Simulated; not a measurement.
# Lu2Ge2Al, HSE06 with spin-orbit coupling: a self-consistent calculation at fixed positions

Program: an electronic-structure code (development build), plane waves with its own PAW datasets. The cell is a known structure type with other elements put in, at an estimated volume. It was generated, and needn't be a real material.

## Input

Lengths are in Å, energies in eV and positions fractional. Keys for the starting density, mixing and convergence are left out.

```yaml
crystal:
  lattice:
    - [0.0, 0.0, 4.124483]
    - [4.337872, -2.918373, 2.062242]
    - [4.337872, 2.918373, -2.062242]
  atoms:
    - { symbol: Lu, position: [0.5, 0.71113, 0.71113] }
    - { symbol: Lu, position: [0.5, 0.28887, 0.28887] }
    - { symbol: Ge, position: [0.7893, 0.7107, 0.2893] }
    - { symbol: Ge, position: [0.2107, 0.2893, 0.7107] }
    - { symbol: Al, position: [0.0, 0.0, 0.0] }
kpoints:
  mp_grid: { grid: [3, 2, 2], shift: [0, 0, 0] }
magnetization:
  noncollinear: true
  spin_orbit: true
scf:
  occupations: { method: methfessel_paxton, width: 0.106 }
hamiltonian:
  pseudopotentials: { kind: paw_fr }
  xc: hse06
basis:
  ecutwfc: 420
```

## Result

The hybrid ran on the mesh above. Its free energy and density were then corrected to a 5×4×4 mesh, by adding the change that a PBE run showed between the two meshes.

- Free energy: -38598.9749 eV per cell, -7719.7950 eV per atom (its zero depends on the PAW datasets)
- Valence electrons: 81
- k-points at the start of the run: 6
- Spin: spinor wavefunctions, with every site's spin moment under 0.01 μB

Electrons near each atom are the smooth valence density's integral over a sphere (radii in Å: Lu 1.40, Ge 1.40, Al 1.40). The spheres may overlap, only waves up to 11 Å⁻¹ are summed, and the values aren't ionic charges.

| Atom | Electrons |
|---|---|
| Lu 1 | 22.82 |
| Lu 2 | 22.82 |
| Ge 3 | 13.19 |
| Ge 4 | 13.19 |
| Al 5 | 2.08 |

Long-wave Fourier components of the smooth valence density, as its integral over the cell times exp(-iG·r), in electrons:

| h k l | d, Å | Re | Im |
|---|---|---|---|
| 0 0 1 | 4.843 | -14.4 | 0.00 |
| 0 1 0 | 4.843 | -14.4 | 0.00 |
| 0 1 1 | 4.338 | -11.6 | 0.00 |
| 1 0 -1 | 3.725 | -11.4 | 0.00 |
| 1 1 0 | 3.725 | -11.4 | 0.00 |
| 1 0 0 | 3.368 | -30.7 | 0.00 |
| 1 1 -1 | 3.368 | -30.7 | 0.00 |
| 0 1 -1 | 2.918 | 17.3 | 0.00 |
| 1 1 1 | 2.660 | 32.6 | 0.00 |
| 1 0 -2 | 2.660 | 32.6 | 0.00 |
| 1 2 0 | 2.660 | 32.6 | 0.00 |
| 1 -1 -1 | 2.660 | 32.6 | 0.00 |
| 0 1 2 | 2.591 | 16.7 | 0.00 |
| 0 2 1 | 2.591 | 16.7 | 0.00 |

This state isn't known to be the ground state.
